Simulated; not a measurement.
# Pb8Ni11RuS8, PBE: a self-consistent calculation at fixed positions

Program: an electronic-structure code (development build), plane waves with its own PAW datasets. The cell is a crystal's, with a point defect. It was generated, and needn't be a real material.

## Input

Lengths are in Å, energies in eV and positions fractional. Keys for the starting density, mixing and convergence are left out.

```yaml
crystal:
  lattice:
    - [8.772722, -5.181566, -0.149]
    - [2.667102, 4.736188, -0.016002]
    - [2.789518, -1.679586, 9.463115]
  atoms:
    - { symbol: Pb, position: [0.999522, 0.989603, 0.000939] }
    - { symbol: Pb, position: [0.000811, 0.490526, 0.494575] }
    - { symbol: Pb, position: [0.504784, 0.008302, 0.487016] }
    - { symbol: Pb, position: [0.504843, 0.495422, 0.008706] }
    - { symbol: Pb, position: [0.258509, 0.478671, 0.745296] }
    - { symbol: Pb, position: [0.247476, 0.994779, 0.2509] }
    - { symbol: Pb, position: [0.749409, 0.490385, 0.253232] }
    - { symbol: Pb, position: [0.75037, 0.986524, 0.760193] }
    - { symbol: Ni, position: [0.25489, 0.245396, 0.998078] }
    - { symbol: Ni, position: [0.24081, 0.747342, 0.514662] }
    - { symbol: Ni, position: [0.75046, 0.270024, 0.500541] }
    - { symbol: Ni, position: [0.751931, 0.758926, 0.004459] }
    - { symbol: Ni, position: [0.010648, 0.492579, 0.990588] }
    - { symbol: Ni, position: [0.997951, 0.989122, 0.505698] }
    - { symbol: Ni, position: [0.495026, 0.506667, 0.494287] }
    - { symbol: Ni, position: [0.50171, 0.006085, 0.003592] }
    - { symbol: Ru, position: [0.997231, 0.261379, 0.254447] }
    - { symbol: Ni, position: [0.006386, 0.759926, 0.747414] }
    - { symbol: Ni, position: [0.498134, 0.260418, 0.753796] }
    - { symbol: Ni, position: [0.505075, 0.754834, 0.244289] }
    - { symbol: S, position: [0.138244, 0.548261, 0.143431] }
    - { symbol: S, position: [0.144446, 0.04536, 0.640327] }
    - { symbol: S, position: [0.63925, 0.568686, 0.640387] }
    - { symbol: S, position: [0.640536, 0.076772, 0.144253] }
    - { symbol: S, position: [0.351677, 0.928956, 0.860687] }
    - { symbol: S, position: [0.361847, 0.426201, 0.357084] }
    - { symbol: S, position: [0.849429, 0.921651, 0.362643] }
    - { symbol: S, position: [0.857556, 0.434372, 0.857214] }
kpoints:
  mp_grid: { grid: [2, 4, 2], shift: [0.0, 0.5, 0.0] }
magnetization:
  spin_polarized: false
scf:
  occupations: { method: fermi_dirac }
  lower_state_search: "off"
hamiltonian:
  pseudopotentials: { kind: paw }
  xc: pbe
basis:
  ecutwfc: 420
```

## Result

- Free energy: -172589.4384 eV per cell, -6163.9085 eV per atom (its zero depends on the PAW datasets)
- Energy extrapolated to zero smearing: -172589.1658 eV per cell
- Valence electrons: 374
- k-points at the start of the run: 8
- Spin: not polarised

Electrons near each atom are the smooth valence density's integral over a sphere (radii in Å: Pb 1.40, Ni 1.38, Ru 1.40, S 1.32). The spheres may overlap, only waves up to 11 Å⁻¹ are summed, and the values aren't ionic charges.

| Atom | Electrons |
|---|---|
| Pb 1 | 12.00 |
| Pb 2 | 12.03 |
| Pb 3 | 11.97 |
| Pb 4 | 11.99 |
| Pb 5 | 11.96 |
| Pb 6 | 11.94 |
| Pb 7 | 11.99 |
| Pb 8 | 11.95 |
| Ni 9 | 17.68 |
| Ni 10 | 17.73 |
| Ni 11 | 17.64 |
| Ni 12 | 17.62 |
| Ni 13 | 17.59 |
| Ni 14 | 17.57 |
| Ni 15 | 17.64 |
| Ni 16 | 17.57 |
| Ru 17 | 15.32 |
| Ni 18 | 17.73 |
| Ni 19 | 17.57 |
| Ni 20 | 17.65 |
| S 21 | 5.56 |
| S 22 | 5.56 |
| S 23 | 5.38 |
| S 24 | 5.39 |
| S 25 | 5.32 |
| S 26 | 5.34 |
| S 27 | 5.34 |
| S 28 | 5.31 |

Long-wave Fourier components of the smooth valence density, as its integral over the cell times exp(-iG·r), in electrons:

| h k l | d, Å | Re | Im |
|---|---|---|---|
| 1 0 0 | 9.681 | -2.33 | -0.48 |
| 0 0 1 | 9.510 | 0.29 | 1.90 |
| 1 0 1 | 8.175 | 1.44 | 5.87 |
| 1 0 -1 | 5.925 | -6.89 | -5.98 |
| 0 1 0 | 5.434 | -1.65 | 1.81 |
| 2 0 1 | 4.987 | -1.09 | -0.45 |
| 1 0 2 | 4.916 | 0.38 | 0.64 |
| 2 0 0 | 4.841 | 53.2 | -3.67 |
| 1 -1 0 | 4.775 | 2.67 | -6.06 |
| 0 0 2 | 4.755 | 59.2 | -0.03 |
| 0 1 -1 | 4.731 | 3.15 | -2.69 |
| 0 1 1 | 4.706 | 5.85 | -1.42 |
| 1 1 0 | 4.704 | -0.06 | 6.40 |
| 1 -1 1 | 4.568 | 53.4 | 7.05 |

This state isn't known to be the ground state.
